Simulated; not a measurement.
# H2O2MgC2Zn, r2SCAN: a self-consistent calculation at fixed positions

Program: an electronic-structure code (development build), plane waves with its own PAW datasets. The cell is a crystal's, with a point defect. It was generated, and needn't be a real material.

## Input

Lengths are in Å, energies in eV and positions fractional. Keys for the starting density, mixing and convergence are left out.

```yaml
crystal:
  lattice:
    - [2.887388, -0.011994, -0.015564]
    - [-1.454081, 2.529875, -0.00084]
    - [-0.165438, -0.10583, 30.323265]
  atoms:
    - { symbol: H, position: [0.666163, 0.334836, 0.385853] }
    - { symbol: O, position: [0.658089, 0.33377, 0.420288] }
    - { symbol: Mg, position: [0.017516, 0.020752, 0.457557] }
    - { symbol: O, position: [0.350376, 0.668124, 0.495985] }
    - { symbol: H, position: [0.348142, 0.671331, 0.530615] }
    - { symbol: C, position: [0.338063, 0.668448, 0.618385] }
    - { symbol: C, position: [0.644319, 0.320932, 0.61566] }
    - { symbol: Zn, position: [0.958591, 0.430109, 0.006687] }
kpoints:
  mp_grid: { grid: [7, 7, 1], shift: [0.5, 0.5, 0.0] }
magnetization:
  spin_polarized: false
scf:
  occupations: { method: fermi_dirac }
  lower_state_search: "off"
hamiltonian:
  pseudopotentials: { kind: paw }
  xc: r2scan
total_charge: 1
basis:
  ecutwfc: 500
```

## Result

- Free energy: -6920.5157 eV per cell, -865.0645 eV per atom (its zero depends on the PAW datasets)
- Energy extrapolated to zero smearing: -6920.4750 eV per cell
- Valence electrons: 43
- k-points at the start of the run: 25
- Spin: not polarised

Electrons near each atom are the smooth valence density's integral over a sphere (radii in Å: H 0.66, O 0.95, Mg 1.40, C 1.06, Zn 1.40). The spheres may overlap, only waves up to 11 Å⁻¹ are summed, and the values aren't ionic charges.

| Atom | Electrons |
|---|---|
| H 1 | 0.84 |
| O 2 | 5.82 |
| Mg 3 | 9.98 |
| O 4 | 5.82 |
| H 5 | 0.84 |
| C 6 | 3.65 |
| C 7 | 3.66 |
| Zn 8 | 10.73 |

Long-wave Fourier components of the smooth valence density, as its integral over the cell times exp(-iG·r), in electrons:

| h k l | d, Å | Re | Im |
|---|---|---|---|
| 0 0 1 | 30.321 | -16.5 | -1.29 |
| 0 0 2 | 15.161 | 30.7 | 2.20 |
| 0 0 3 | 10.107 | 2.22 | -8.79 |
| 0 0 4 | 7.580 | 11.6 | 10.3 |
| 0 0 5 | 6.064 | 13.3 | -17.4 |
| 0 0 6 | 5.054 | 7.79 | 12.2 |
| 0 0 7 | 4.332 | 8.93 | -13.7 |
| 0 0 8 | 3.790 | 11.9 | 1.73 |
| 0 0 9 | 3.369 | 5.05 | -2.62 |
| 0 0 10 | 3.032 | 9.81 | -7.52 |
| 0 0 11 | 2.756 | 7.81 | 0.56 |
| 0 0 12 | 2.527 | 4.69 | -6.07 |
| 0 1 0 | 2.524 | -6.19 | -4.08 |
| 0 1 -1 | 2.517 | -5.71 | -1.40 |

This state isn't known to be the ground state.
